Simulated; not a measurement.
# K2Sn2Bi2, PBE: a self-consistent calculation at fixed positions

Program: an electronic-structure code (development build), plane waves with its own PAW datasets. The cell is a known structure type with other elements put in, then strained and with its atoms displaced. It was generated, and needn't be a real material.

## Input

Lengths are in Å, energies in eV and positions fractional. Keys for the starting density, mixing and convergence are left out.

```yaml
crystal:
  lattice:
    - [2.216579, 3.886706, -0.004902]
    - [-2.255602, 3.909235, -0.030533]
    - [0.07743, -0.061804, 13.642236]
  atoms:
    - { symbol: K, position: [0.332739, 0.349802, 0.693361] }
    - { symbol: K, position: [0.665703, 0.663069, 0.197328] }
    - { symbol: Sn, position: [0.007669, 0.981508, 0.001816] }
    - { symbol: Sn, position: [0.026636, 0.992699, 0.49944] }
    - { symbol: Bi, position: [0.309355, 0.34921, 0.388383] }
    - { symbol: Bi, position: [0.661213, 0.663191, 0.891587] }
kpoints:
  mp_grid: { grid: [5, 5, 2], shift: [0.5, 0.0, 0.5] }
magnetization:
  spin_polarized: false
scf:
  occupations: { method: fermi_dirac }
  lower_state_search: "off"
hamiltonian:
  pseudopotentials: { kind: paw }
  xc: pbe
basis:
  ecutwfc: 420
```

## Result

- Free energy: -39918.6920 eV per cell, -6653.1153 eV per atom (its zero depends on the PAW datasets)
- Energy extrapolated to zero smearing: -39918.6865 eV per cell
- Valence electrons: 76
- k-points at the start of the run: 25
- Spin: not polarised

Electrons near each atom are the smooth valence density's integral over a sphere (radii in Å: K 1.40, Sn 1.40, Bi 1.40). The spheres may overlap, only waves up to 11 Å⁻¹ are summed, and the values aren't ionic charges.

| Atom | Electrons |
|---|---|
| K 1 | 7.82 |
| K 2 | 7.82 |
| Sn 3 | 12.19 |
| Sn 4 | 12.19 |
| Bi 5 | 12.90 |
| Bi 6 | 12.89 |

Long-wave Fourier components of the smooth valence density, as its integral over the cell times exp(-iG·r), in electrons:

| h k l | d, Å | Re | Im |
|---|---|---|---|
| 0 0 1 | 13.641 | -0.01 | -0.50 |
| 0 0 2 | 6.821 | 17.8 | 15.7 |
| 0 0 3 | 4.547 | 0.82 | 0.27 |
| 1 1 0 | 3.898 | 4.35 | -0.86 |
| 0 1 0 | 3.896 | 1.93 | 2.27 |
| 1 0 0 | 3.862 | 4.57 | -2.93 |
| 0 1 -1 | 3.760 | 1.59 | 16.6 |
| 1 1 -1 | 3.757 | -0.13 | -15.7 |
| 1 1 1 | 3.739 | 1.35 | -13.9 |
| 0 1 1 | 3.732 | -0.43 | 16.5 |
| 1 0 1 | 3.721 | -2.44 | 16.9 |
| 1 0 -1 | 3.711 | 0.23 | 18.9 |
| 0 0 4 | 3.410 | 3.42 | 17.0 |
| 0 1 -2 | 3.404 | 21.2 | 7.51 |

This state isn't known to be the ground state.
